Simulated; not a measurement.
# Se2TbRb, a composed functional: a self-consistent calculation at fixed positions

Program: an electronic-structure code (development build), plane waves with its own PAW datasets. The cell is strained, with displaced atoms. It was generated, and needn't be a real material.

## Input

Lengths are in Å, energies in eV and positions fractional. Keys for the starting density, mixing and convergence are left out.

```yaml
crystal:
  lattice:
    - [2.112964, 3.660055, -0.000252]
    - [-2.112857, 3.659993, -0.000256]
    - [-2.8e-05, -2.440563, 7.889746]
  atoms:
    - { symbol: Se, position: [0.167493, 0.264097, 0.702333] }
    - { symbol: Se, position: [0.74873, 0.824325, 0.344002] }
    - { symbol: Tb, position: [0.456379, 0.530267, 0.495427], spin: 6.0 }
    - { symbol: Rb, position: [0.959635, 0.063663, 0.027985] }
kpoints:
  mp_grid: { grid: [5, 5, 3], shift: [0, 0, 0] }
magnetization:
  spin_polarized: true
scf:
  occupations: { method: fermi_dirac }
hamiltonian:
  pseudopotentials: { kind: paw }
  xc:
    exchange: pbe
    correlation: pbe
    exx: { coeff: 0.38, omega: 0.164 }
basis:
  ecutwfc: 420
```

## Result

- Free energy: -24167.9717 eV per cell, -6041.9929 eV per atom (its zero depends on the PAW datasets)
- Energy extrapolated to zero smearing: -24167.9717 eV per cell
- Valence electrons: 60
- k-points at the start of the run: 38
- Spin: collinear
- Total spin moment of the cell: about 6.0 μB

Electrons near each atom are the smooth valence density's integral over a sphere (radii in Å: Se 1.40, Tb 1.40, Rb 1.40). The spheres may overlap, only waves up to 11 Å⁻¹ are summed, and the values aren't ionic charges. The spin moments are the program's own, from other spheres that don't overlap.

| Atom | Electrons | Spin moment, μB |
|---|---|---|
| Se 1 | 15.14 | -0.03 |
| Se 2 | 15.32 | -0.03 |
| Tb 3 | 16.65 | 6.00 |
| Rb 4 | 7.46 | 0.00 |

Long-wave Fourier components of the smooth valence density, as its integral over the cell times exp(-iG·r), in electrons:

| h k l | d, Å | Re | Im |
|---|---|---|---|
| 0 0 1 | 7.890 | -22.5 | 0.14 |
| 0 0 2 | 3.945 | 3.30 | 3.51 |
| 1 1 -1 | 3.617 | -7.78 | -0.58 |
| 1 0 0 | 3.617 | -1.51 | -0.58 |
| 0 1 0 | 3.617 | -3.54 | -0.81 |
| 1 0 -1 | 3.497 | -4.85 | -4.23 |
| 1 1 0 | 3.497 | -4.14 | 0.65 |
| 0 1 -1 | 3.496 | -5.83 | -0.78 |
| 1 1 -2 | 3.113 | 35.6 | 6.75 |
| 1 0 1 | 3.112 | 32.7 | 5.85 |
| 0 1 1 | 3.112 | 31.8 | -11.7 |
| 1 0 -2 | 2.896 | 3.15 | 6.53 |
| 0 1 -2 | 2.895 | 6.93 | 2.71 |
| 1 1 1 | 2.895 | 9.06 | -5.15 |

This state isn't known to be the ground state. An open f shell has many self-consistent states, and a run often ends in a higher one.
